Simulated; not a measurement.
# Si2Cu2Lu2, PBE: a self-consistent calculation at fixed positions

Program: an electronic-structure code (development build), plane waves with its own PAW datasets. The cell matches entry 1542222 of the Crystallography Open Database, at 0.995 times its volume per atom.

## Input

Lengths are in Å, energies in eV and positions fractional. Keys for the starting density, mixing and convergence are left out.

```yaml
crystal:
  lattice:
    - [2.061684, 3.570936, 0.0]
    - [-2.061684, 3.570936, 0.0]
    - [0.0, 0.0, 7.028694]
  atoms:
    - { symbol: Si, position: [0.3333, 0.3334, 0.75] }
    - { symbol: Si, position: [0.6666, 0.6667, 0.25] }
    - { symbol: Cu, position: [0.3333, 0.3334, 0.25] }
    - { symbol: Cu, position: [0.6666, 0.6667, 0.75] }
    - { symbol: Lu, position: [0.0, 0.0, 0.0] }
    - { symbol: Lu, position: [0.0, 0.0, 0.5] }
kpoints:
  mp_grid: { grid: [5, 5, 3], shift: [0.0, 0.0, 0.0] }
magnetization:
  spin_polarized: false
scf:
  occupations: { method: fermi_dirac, width: 0.0476 }
  lower_state_search: "off"
hamiltonian:
  pseudopotentials: { kind: paw }
  xc: pbe
basis:
  ecutwfc: 420
```

## Result

- Free energy: -43990.6019 eV per cell, -7331.7670 eV per atom (its zero depends on the PAW datasets)
- Energy extrapolated to zero smearing: -43990.5948 eV per cell
- Valence electrons: 96
- k-points at the start of the run: 18
- Spin: not polarised

Electrons near each atom are the smooth valence density's integral over a sphere (radii in Å: Si 1.40, Cu 1.40, Lu 1.40). The spheres may overlap, only waves up to 11 Å⁻¹ are summed, and the values aren't ionic charges.

| Atom | Electrons |
|---|---|
| Si 1 | 3.56 |
| Si 2 | 3.56 |
| Cu 3 | 18.87 |
| Cu 4 | 18.87 |
| Lu 5 | 22.93 |
| Lu 6 | 22.93 |

Long-wave Fourier components of the smooth valence density, as its integral over the cell times exp(-iG·r), in electrons:

| h k l | d, Å | Re | Im |
|---|---|---|---|
| 1 0 0 | 3.571 | 20.3 | -0.01 |
| 0 1 0 | 3.571 | 20.3 | 0.01 |
| 1 1 0 | 3.571 | 20.3 | 0.00 |
| 0 0 2 | 3.514 | 3.05 | 0.00 |
| 1 0 1 | 3.184 | -23.6 | -0.01 |
| 1 0 -1 | 3.184 | 23.6 | 0.01 |
| 0 1 1 | 3.184 | -23.6 | 0.01 |
| 0 1 -1 | 3.184 | 23.6 | -0.01 |
| 1 1 1 | 3.184 | 23.6 | 0.00 |
| 1 1 -1 | 3.184 | -23.6 | 0.00 |
| 0 1 2 | 2.505 | 44.2 | 0.00 |
| 0 1 -2 | 2.505 | 44.2 | 0.00 |
| 1 0 2 | 2.505 | 44.2 | 0.00 |
| 1 0 -2 | 2.505 | 44.2 | 0.00 |

This state isn't known to be the ground state.
